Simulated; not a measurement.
# FeNi, LDA: a self-consistent calculation at fixed positions

Program: an electronic-structure code (development build), plane waves with its own PAW datasets. The cell is a known structure type with other elements put in, at an estimated volume, with no exact symmetry. It was generated, and needn't be a real material.

## Input

Lengths are in Å, energies in eV and positions fractional. Keys for the starting density, mixing and convergence are left out.

```yaml
crystal:
  lattice:
    - [2.56585994, -0.06914938, 0.03665627]
    - [-1.22158727, 2.20561726, -0.04476089]
    - [-0.09578512, 0.13890909, 3.9815206]
  atoms:
    - { symbol: Fe, position: [0.336335305, 0.65034396, 0.233798163], spin: 2.93, spin_axis: [0.0, 0.0, 1.0] }
    - { symbol: Ni, position: [0.633731781, 0.297328806, 0.763784283], spin: 1.46, spin_axis: [0.92947, 0.0, -0.3689] }
kpoints:
  mp_grid: { grid: [8, 8, 5], shift: [0.0, 0.0, 0.0] }
magnetization:
  noncollinear: true
  spin_orbit: false
scf:
  occupations: { method: fermi_dirac, width: 0.1041 }
hamiltonian:
  pseudopotentials: { kind: paw }
  xc: lda
basis:
  ecutwfc: 420
```

## Result

The moments were held by a constraint that the input above leaves out: spin_locking {"lock_directions": true}.

- Free energy: -10193.0201 eV per cell, -5096.5100 eV per atom (its zero depends on the PAW datasets)
- Energy extrapolated to zero smearing: -10192.9491 eV per cell
- Valence electrons: 34
- k-points at the start of the run: 162
- Spin: spinor wavefunctions
- Total spin moment of the cell: about (0.0, 0.0, 2.2) μB

Electrons near each atom are the smooth valence density's integral over a sphere (radii in Å: Fe 1.40, Ni 1.38). The spheres may overlap, only waves up to 11 Å⁻¹ are summed, and the values aren't ionic charges. The spin moments are the program's own, under a smooth weight round each atom that overlaps its neighbours', so an atom can show some of a neighbour's spin and they needn't add up to the total.

| Atom | Electrons | Spin moment (x, y, z), μB |
|---|---|---|
| Fe 1 | 16.03 | 0.00, 0.00, 2.13 |
| Ni 2 | 18.06 | 0.00, 0.00, 0.05 |

Long-wave Fourier components of the smooth valence density, as its integral over the cell times exp(-iG·r), in electrons:

| h k l | d, Å | Re | Im |
|---|---|---|---|
| 0 0 1 | 3.984 | 2.65 | 2.16 |
| 1 0 0 | 2.211 | -12.3 | 0.57 |
| 1 -1 0 | 2.208 | -9.41 | -1.25 |
| 0 1 0 | 2.171 | -8.53 | -3.35 |
| 0 0 2 | 1.992 | -18.4 | 0.11 |
| 1 -1 -1 | 1.948 | -16.9 | 2.09 |
| 1 0 1 | 1.935 | -15.4 | -2.64 |
| 1 0 -1 | 1.932 | 13.3 | 2.54 |
| 0 1 1 | 1.925 | 15.3 | 1.56 |
| 1 -1 1 | 1.915 | 15.1 | -2.06 |
| 0 1 -1 | 1.889 | -16.5 | -1.86 |
| 1 -1 -2 | 1.494 | 3.97 | 1.44 |
| 0 1 2 | 1.484 | 7.80 | 2.91 |
| 1 0 2 | 1.481 | 5.99 | -1.02 |
